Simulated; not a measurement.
# As6Ca3Zn6, r2SCAN: a self-consistent calculation at fixed positions

Program: an electronic-structure code (development build), plane waves with its own PAW datasets. The cell is a slab in vacuum. It was generated, and needn't be a real material.

## Input

Lengths are in Å, energies in eV and positions fractional. Keys for the starting density, mixing and convergence are left out.

```yaml
crystal:
  lattice:
    - [4.032885, 0.0, 0.0]
    - [-2.255463, -7.813154, 0.0]
    - [0.0, 0.0, 25.17049245]
  atoms:
    - { symbol: As, position: [0.381156, 0.929652, 0.42264697] }
    - { symbol: As, position: [0.978583, 0.145645, 0.54058828] }
    - { symbol: As, position: [0.614079, 0.335436, 0.66230299] }
    - { symbol: As, position: [0.069604, 0.382785, 0.40063847] }
    - { symbol: As, position: [0.687358, 0.630235, 0.52471348] }
    - { symbol: As, position: [0.338072, 0.837074, 0.65594282] }
    - { symbol: Ca, position: [0.959454, 0.04688, 0.3390252] }
    - { symbol: Ca, position: [0.54316, 0.255326, 0.46697079] }
    - { symbol: Ca, position: [0.184883, 0.478294, 0.59115903] }
    - { symbol: Zn, position: [0.598385, 0.389269, 0.33769701] }
    - { symbol: Zn, position: [0.170079, 0.616398, 0.47327664] }
    - { symbol: Zn, position: [0.869842, 0.849743, 0.58571467] }
    - { symbol: Zn, position: [0.258866, 0.685323, 0.34628512] }
    - { symbol: Zn, position: [0.882969, 0.923496, 0.47547244] }
    - { symbol: Zn, position: [0.489205, 0.129928, 0.60340502] }
kpoints:
  mp_grid: { grid: [5, 3, 1], shift: [0.0, 0.5, 0.0] }
magnetization:
  spin_polarized: false
scf:
  occupations: { method: fermi_dirac }
  lower_state_search: "off"
hamiltonian:
  pseudopotentials: { kind: paw }
  xc: r2scan
efield:
  axis: 3
  dipole_correction: true
  amplitude: 0.163
basis:
  ecutwfc: 500
```

## Result

- Free energy: -54609.4626 eV per cell, -3640.6308 eV per atom (its zero depends on the PAW datasets)
- Energy extrapolated to zero smearing: -54609.3063 eV per cell
- Valence electrons: 192
- k-points at the start of the run: 8
- Spin: not polarised

Electrons near each atom are the smooth valence density's integral over a sphere (radii in Å: As 1.40, Ca 1.40, Zn 1.40). The spheres may overlap, only waves up to 11 Å⁻¹ are summed, and the values aren't ionic charges.

| Atom | Electrons |
|---|---|
| As 1 | 14.28 |
| As 2 | 14.33 |
| As 3 | 13.96 |
| As 4 | 14.26 |
| As 5 | 14.42 |
| As 6 | 13.77 |
| Ca 7 | 8.32 |
| Ca 8 | 8.59 |
| Ca 9 | 8.53 |
| Zn 10 | 11.07 |
| Zn 11 | 11.35 |
| Zn 12 | 11.32 |
| Zn 13 | 10.94 |
| Zn 14 | 11.49 |
| Zn 15 | 11.51 |

Long-wave Fourier components of the smooth valence density, as its integral over the cell times exp(-iG·r), in electrons:

| h k l | d, Å | Re | Im |
|---|---|---|---|
| 0 0 1 | 25.171 | -150 | -0.06 |
| 0 0 2 | 12.585 | 57.3 | -1.21 |
| 0 0 3 | 8.390 | 17.5 | 2.82 |
| 0 1 0 | 7.813 | 3.42 | -0.36 |
| 0 1 1 | 7.462 | -4.80 | 5.77 |
| 0 1 -1 | 7.462 | -5.28 | -10.2 |
| 0 1 2 | 6.638 | 7.03 | -2.83 |
| 0 1 -2 | 6.638 | 7.90 | 17.8 |
| 0 0 4 | 6.293 | -32.8 | -2.53 |
| 0 1 3 | 5.718 | -5.34 | -5.62 |
| 0 1 -3 | 5.718 | -6.94 | -16.3 |
| 0 0 5 | 5.034 | 3.68 | -0.66 |
| 0 1 4 | 4.901 | -2.31 | 14.4 |
| 0 1 -4 | 4.901 | 1.20 | 6.98 |

This state isn't known to be the ground state.
